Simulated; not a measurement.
# W2Rh6, RPBE with spin-orbit coupling: a self-consistent calculation at fixed positions

Program: an electronic-structure code (development build), plane waves with its own PAW datasets. The cell matches entry 1523678 of the Crystallography Open Database, at 1.001 times its volume per atom.

## Input

Lengths are in Å, energies in eV and positions fractional. Keys for the starting density, mixing and convergence are left out.

```yaml
crystal:
  lattice:
    - [5.45555412, 0.0, 0.0]
    - [-2.72777706, 4.72465193, 0.0]
    - [0.0, 0.0, 4.35203749]
  atoms:
    - { symbol: W, position: [0.3333, 0.6667, 0.25], spin: 1, spin_axis: [0.0, 0.0, 1.0] }
    - { symbol: W, position: [0.6666, 0.3333, 0.75], spin: 1, spin_axis: [0.0, 0.0, 1.0] }
    - { symbol: Rh, position: [0.833, 0.666, 0.25], spin: 1, spin_axis: [0.0, 0.0, 1.0] }
    - { symbol: Rh, position: [0.167, 0.833, 0.75], spin: 1, spin_axis: [0.0, 0.0, 1.0] }
    - { symbol: Rh, position: [0.334, 0.167, 0.25], spin: 1, spin_axis: [0.0, 0.0, 1.0] }
    - { symbol: Rh, position: [0.167, 0.334, 0.75], spin: 1, spin_axis: [0.0, 0.0, 1.0] }
    - { symbol: Rh, position: [0.833, 0.167, 0.25], spin: 1, spin_axis: [0.0, 0.0, 1.0] }
    - { symbol: Rh, position: [0.666, 0.833, 0.75], spin: 1, spin_axis: [0.0, 0.0, 1.0] }
kpoints:
  mp_grid: { grid: [4, 4, 4], shift: [0.0, 0.0, 0.0] }
magnetization:
  noncollinear: true
  spin_orbit: true
scf:
  occupations: { method: fermi_dirac }
hamiltonian:
  pseudopotentials: { kind: paw_fr }
  xc: rpbe
basis:
  ecutwfc: 420
```

## Result

- Free energy: -59319.5792 eV per cell, -7414.9474 eV per atom (its zero depends on the PAW datasets)
- Energy extrapolated to zero smearing: -59319.4892 eV per cell
- Valence electrons: 130
- k-points at the start of the run: 30
- Spin: spinor wavefunctions, with every site's spin moment under 0.01 μB

Electrons near each atom are the smooth valence density's integral over a sphere (radii in Å: W 1.40, Rh 1.40). The spheres may overlap, only waves up to 11 Å⁻¹ are summed, and the values aren't ionic charges.

| Atom | Electrons |
|---|---|
| W 1 | 12.51 |
| W 2 | 12.51 |
| Rh 3 | 16.58 |
| Rh 4 | 16.58 |
| Rh 5 | 16.58 |
| Rh 6 | 16.58 |
| Rh 7 | 16.58 |
| Rh 8 | 16.58 |

Long-wave Fourier components of the smooth valence density, as its integral over the cell times exp(-iG·r), in electrons:

| h k l | d, Å | Re | Im |
|---|---|---|---|
| 0 1 0 | 4.725 | 3.20 | 0.00 |
| 1 0 0 | 4.725 | 3.19 | 0.00 |
| 1 -1 0 | 4.725 | 3.19 | 0.00 |
| 0 1 1 | 3.201 | -6.10 | 0.00 |
| 0 1 -1 | 3.201 | 6.10 | 0.00 |
| 1 0 1 | 3.201 | 6.10 | 0.00 |
| 1 0 -1 | 3.201 | -6.10 | 0.00 |
| 1 -1 1 | 3.201 | -6.10 | 0.00 |
| 1 -1 -1 | 3.201 | 6.10 | 0.00 |
| 1 1 0 | 2.728 | -6.65 | 0.00 |
| 1 -2 0 | 2.728 | -6.65 | 0.00 |
| 2 -1 0 | 2.728 | -6.65 | 0.01 |
| 0 2 0 | 2.362 | -30.3 | 0.00 |
| 2 0 0 | 2.362 | -30.3 | 0.00 |

This state isn't known to be the ground state.
